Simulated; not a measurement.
# Zr2Ge2Te8P, r2SCAN: a self-consistent calculation at fixed positions

Program: an electronic-structure code (development build), plane waves with its own PAW datasets. The cell is a crystal's, with a point defect. It was generated, and needn't be a real material.

## Input

Lengths are in Å, energies in eV and positions fractional. Keys for the starting density, mixing and convergence are left out.

```yaml
crystal:
  lattice:
    - [4.115689, -0.031795, -0.012287]
    - [2.121482, -8.212244, -0.028058]
    - [0.033951, -0.030254, -11.373092]
  atoms:
    - { symbol: Zr, position: [0.360453, 0.303934, 0.227395] }
    - { symbol: Zr, position: [0.648258, 0.698735, 0.72919] }
    - { symbol: Ge, position: [0.232294, 0.542428, 0.040218] }
    - { symbol: Ge, position: [0.76744, 0.454784, 0.533846] }
    - { symbol: Te, position: [0.986811, 0.03268, 0.253844] }
    - { symbol: Te, position: [0.017885, 0.969068, 0.75786] }
    - { symbol: Te, position: [0.902637, 0.194592, 0.038651] }
    - { symbol: Te, position: [0.100747, 0.801209, 0.539734] }
    - { symbol: Te, position: [0.718635, 0.555078, 0.305241] }
    - { symbol: Te, position: [0.2831, 0.439652, 0.801679] }
    - { symbol: Te, position: [0.380417, 0.231711, 0.499511] }
    - { symbol: Te, position: [0.62166, 0.760136, 0.997764] }
    - { symbol: P, position: [0.423005, 0.050786, 0.90838] }
kpoints:
  mp_grid: { grid: [5, 3, 2], shift: [0.5, 0.0, 0.5] }
magnetization:
  spin_polarized: false
scf:
  occupations: { method: fermi_dirac }
  lower_state_search: "off"
hamiltonian:
  pseudopotentials: { kind: paw }
  xc: r2scan
total_charge: 1
basis:
  ecutwfc: 500
```

## Result

- Free energy: -73726.5643 eV per cell, -5671.2742 eV per atom (its zero depends on the PAW datasets)
- Energy extrapolated to zero smearing: -73726.4825 eV per cell
- Valence electrons: 184
- k-points at the start of the run: 15
- Spin: not polarised

Electrons near each atom are the smooth valence density's integral over a sphere (radii in Å: Zr 1.40, Ge 1.40, Te 1.40, P 1.39). The spheres may overlap, only waves up to 11 Å⁻¹ are summed, and the values aren't ionic charges.

| Atom | Electrons |
|---|---|
| Zr 1 | 9.78 |
| Zr 2 | 9.78 |
| Ge 3 | 12.66 |
| Ge 4 | 12.67 |
| Te 5 | 14.02 |
| Te 6 | 14.11 |
| Te 7 | 14.08 |
| Te 8 | 14.02 |
| Te 9 | 14.09 |
| Te 10 | 14.05 |
| Te 11 | 14.02 |
| Te 12 | 14.10 |
| P 13 | 4.32 |

Long-wave Fourier components of the smooth valence density, as its integral over the cell times exp(-iG·r), in electrons:

| h k l | d, Å | Re | Im |
|---|---|---|---|
| 0 0 1 | 11.373 | 3.85 | 2.36 |
| 0 1 0 | 8.195 | -14.6 | -1.93 |
| 0 1 1 | 6.666 | -15.9 | 5.01 |
| 0 1 -1 | 6.632 | 22.8 | -0.42 |
| 0 0 2 | 5.686 | 7.84 | -6.26 |
| 0 1 2 | 4.684 | -9.20 | -2.49 |
| 0 1 -2 | 4.660 | -10.8 | 2.20 |
| 0 2 0 | 4.098 | 6.62 | -2.43 |
| 1 1 0 | 4.006 | 13.3 | -0.86 |
| 1 0 0 | 3.977 | 10.6 | -1.45 |
| 0 2 1 | 3.862 | -17.0 | -15.3 |
| 0 2 -1 | 3.849 | 20.9 | -15.3 |
| 0 0 3 | 3.791 | -1.85 | 1.65 |
| 1 1 1 | 3.787 | -10.5 | 0.21 |

This state isn't known to be the ground state.
